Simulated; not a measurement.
# S8PMo6, r2SCAN: a self-consistent calculation at fixed positions

Program: an electronic-structure code (development build), plane waves with its own PAW datasets. The cell is a known structure type with other elements put in, then strained and with its atoms displaced. It was generated, and needn't be a real material.

## Input

Lengths are in Å, energies in eV and positions fractional. Keys for the starting density, mixing and convergence are left out.

```yaml
crystal:
  lattice:
    - [4.510346, 2.592211, 3.736979]
    - [-4.464249, 2.521776, 3.730429]
    - [-0.037949, -5.019069, 3.667618]
  atoms:
    - { symbol: S, position: [0.243262, 0.233692, 0.249711] }
    - { symbol: S, position: [0.755104, 0.753411, 0.760159] }
    - { symbol: S, position: [0.391619, 0.107886, 0.741891] }
    - { symbol: S, position: [0.739917, 0.371286, 0.120886] }
    - { symbol: S, position: [0.115261, 0.740018, 0.358075] }
    - { symbol: S, position: [0.631074, 0.880819, 0.275118] }
    - { symbol: S, position: [0.259218, 0.620278, 0.873169] }
    - { symbol: S, position: [0.882259, 0.258984, 0.616305] }
    - { symbol: P, position: [0.990728, 0.016237, 0.004757] }
    - { symbol: Mo, position: [0.222625, 0.391095, 0.544104] }
    - { symbol: Mo, position: [0.562314, 0.226965, 0.417937] }
    - { symbol: Mo, position: [0.421662, 0.559006, 0.243214] }
    - { symbol: Mo, position: [0.773141, 0.592281, 0.439229] }
    - { symbol: Mo, position: [0.425492, 0.786183, 0.584674] }
    - { symbol: Mo, position: [0.584009, 0.443656, 0.774773] }
kpoints:
  mp_grid: { grid: [3, 3, 3], shift: [0.0, 0.5, 0.5] }
magnetization:
  spin_polarized: false
scf:
  occupations: { method: fermi_dirac }
  lower_state_search: "off"
hamiltonian:
  pseudopotentials: { kind: paw }
  xc: r2scan
basis:
  ecutwfc: 500
```

## Result

- Free energy: -37817.4097 eV per cell, -2521.1606 eV per atom (its zero depends on the PAW datasets)
- Energy extrapolated to zero smearing: -37817.3010 eV per cell
- Valence electrons: 137
- k-points at the start of the run: 14
- Spin: not polarised

Electrons near each atom are the smooth valence density's integral over a sphere (radii in Å: S 1.32, P 1.39, Mo 1.40). The spheres may overlap, only waves up to 11 Å⁻¹ are summed, and the values aren't ionic charges.

| Atom | Electrons |
|---|---|
| S 1 | 5.87 |
| S 2 | 5.71 |
| S 3 | 5.71 |
| S 4 | 5.66 |
| S 5 | 5.57 |
| S 6 | 5.74 |
| S 7 | 5.59 |
| S 8 | 5.64 |
| P 9 | 3.84 |
| Mo 10 | 13.40 |
| Mo 11 | 13.43 |
| Mo 12 | 13.33 |
| Mo 13 | 13.37 |
| Mo 14 | 13.28 |
| Mo 15 | 13.24 |

Long-wave Fourier components of the smooth valence density, as its integral over the cell times exp(-iG·r), in electrons:

| h k l | d, Å | Re | Im |
|---|---|---|---|
| 1 0 0 | 6.404 | -35.4 | 0.41 |
| 0 1 0 | 6.338 | -33.2 | -1.28 |
| 0 0 1 | 6.213 | -37.7 | -1.63 |
| 1 1 0 | 4.523 | 8.93 | -1.49 |
| 0 1 1 | 4.505 | 9.34 | 2.05 |
| 1 0 1 | 4.489 | 10.8 | 0.67 |
| 1 -1 0 | 4.487 | 10.2 | -1.10 |
| 1 0 -1 | 4.431 | 10.7 | 1.95 |
| 0 1 -1 | 4.371 | 9.25 | -0.40 |
| 1 1 1 | 3.711 | 21.6 | 0.34 |
| 1 -1 -1 | 3.659 | 4.04 | 1.41 |
| 1 -1 1 | 3.616 | 5.36 | -1.80 |
| 1 1 -1 | 3.604 | 5.72 | 0.65 |
| 2 0 0 | 3.202 | -4.91 | 0.16 |

This state isn't known to be the ground state.
